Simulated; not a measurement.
# P6Br2Fe2Sr4, r2SCAN: a self-consistent calculation at fixed positions

Program: an electronic-structure code (development build), plane waves with its own PAW datasets. The cell is a known structure type with other elements put in, then strained and with its atoms displaced. It was generated, and needn't be a real material.

## Input

Lengths are in Å, energies in eV and positions fractional. Keys for the starting density, mixing and convergence are left out.

```yaml
crystal:
  lattice:
    - [4.160454, -0.003526, -0.004688]
    - [-0.003526, 4.142242, 0.001644]
    - [-0.018071, 0.006336, 15.968533]
  atoms:
    - { symbol: P, position: [0.757393, 0.261259, 0.221871] }
    - { symbol: P, position: [0.241457, 0.762317, 0.220136] }
    - { symbol: P, position: [0.253325, 0.740518, 0.783474] }
    - { symbol: P, position: [0.739722, 0.258297, 0.775223] }
    - { symbol: Br, position: [0.760755, 0.726994, 0.412551] }
    - { symbol: Br, position: [0.243889, 0.249977, 0.588603] }
    - { symbol: Fe, position: [0.759403, 0.766615, 0.192719] }
    - { symbol: Fe, position: [0.252772, 0.242883, 0.801984] }
    - { symbol: Sr, position: [0.254086, 0.267101, 0.332431] }
    - { symbol: Sr, position: [0.748967, 0.753178, 0.671587] }
    - { symbol: P, position: [0.739312, 0.731679, 0.070585] }
    - { symbol: P, position: [0.241878, 0.251616, 0.928888] }
    - { symbol: Sr, position: [0.254407, 0.251635, 0.092895] }
    - { symbol: Sr, position: [0.766971, 0.751365, 0.910478] }
kpoints:
  mp_grid: { grid: [4, 4, 2], shift: [0.5, 0.5, 0.0] }
magnetization:
  spin_polarized: false
scf:
  occupations: { method: fermi_dirac, width: 0.0282 }
  lower_state_search: "off"
hamiltonian:
  pseudopotentials: { kind: paw }
  xc: r2scan
basis:
  ecutwfc: 500
```

## Result

- Free energy: -33340.0088 eV per cell, -2381.4292 eV per atom (its zero depends on the PAW datasets)
- Energy extrapolated to zero smearing: -33339.9936 eV per cell
- Valence electrons: 116
- k-points at the start of the run: 16
- Spin: not polarised

Electrons near each atom are the smooth valence density's integral over a sphere (radii in Å: P 1.39, Br 1.40, Fe 1.40, Sr 1.40). The spheres may overlap, only waves up to 11 Å⁻¹ are summed, and the values aren't ionic charges.

| Atom | Electrons |
|---|---|
| P 1 | 5.05 |
| P 2 | 5.07 |
| P 3 | 5.10 |
| P 4 | 5.08 |
| Br 5 | 6.13 |
| Br 6 | 6.12 |
| Fe 7 | 17.21 |
| Fe 8 | 17.16 |
| Sr 9 | 8.23 |
| Sr 10 | 8.26 |
| P 11 | 5.03 |
| P 12 | 4.86 |
| Sr 13 | 8.33 |
| Sr 14 | 8.34 |

Long-wave Fourier components of the smooth valence density, as its integral over the cell times exp(-iG·r), in electrons:

| h k l | d, Å | Re | Im |
|---|---|---|---|
| 0 0 1 | 15.969 | 18.2 | 0.17 |
| 0 0 2 | 7.984 | -30.6 | -0.68 |
| 0 0 3 | 5.323 | -16.6 | -1.65 |
| 1 0 0 | 4.160 | 1.35 | -0.03 |
| 0 1 0 | 4.142 | 0.08 | -0.12 |
| 1 0 -1 | 4.028 | -13.9 | 1.23 |
| 1 0 1 | 4.024 | 14.5 | -0.45 |
| 0 1 1 | 4.010 | 15.3 | 0.93 |
| 0 1 -1 | 4.009 | -13.1 | 0.62 |
| 0 0 4 | 3.992 | -6.14 | 1.00 |
| 1 0 -2 | 3.693 | -12.3 | 0.28 |
| 1 0 2 | 3.686 | 12.4 | 0.60 |
| 0 1 2 | 3.678 | 10.5 | -0.77 |
| 0 1 -2 | 3.676 | -13.3 | 2.20 |

This state isn't known to be the ground state.
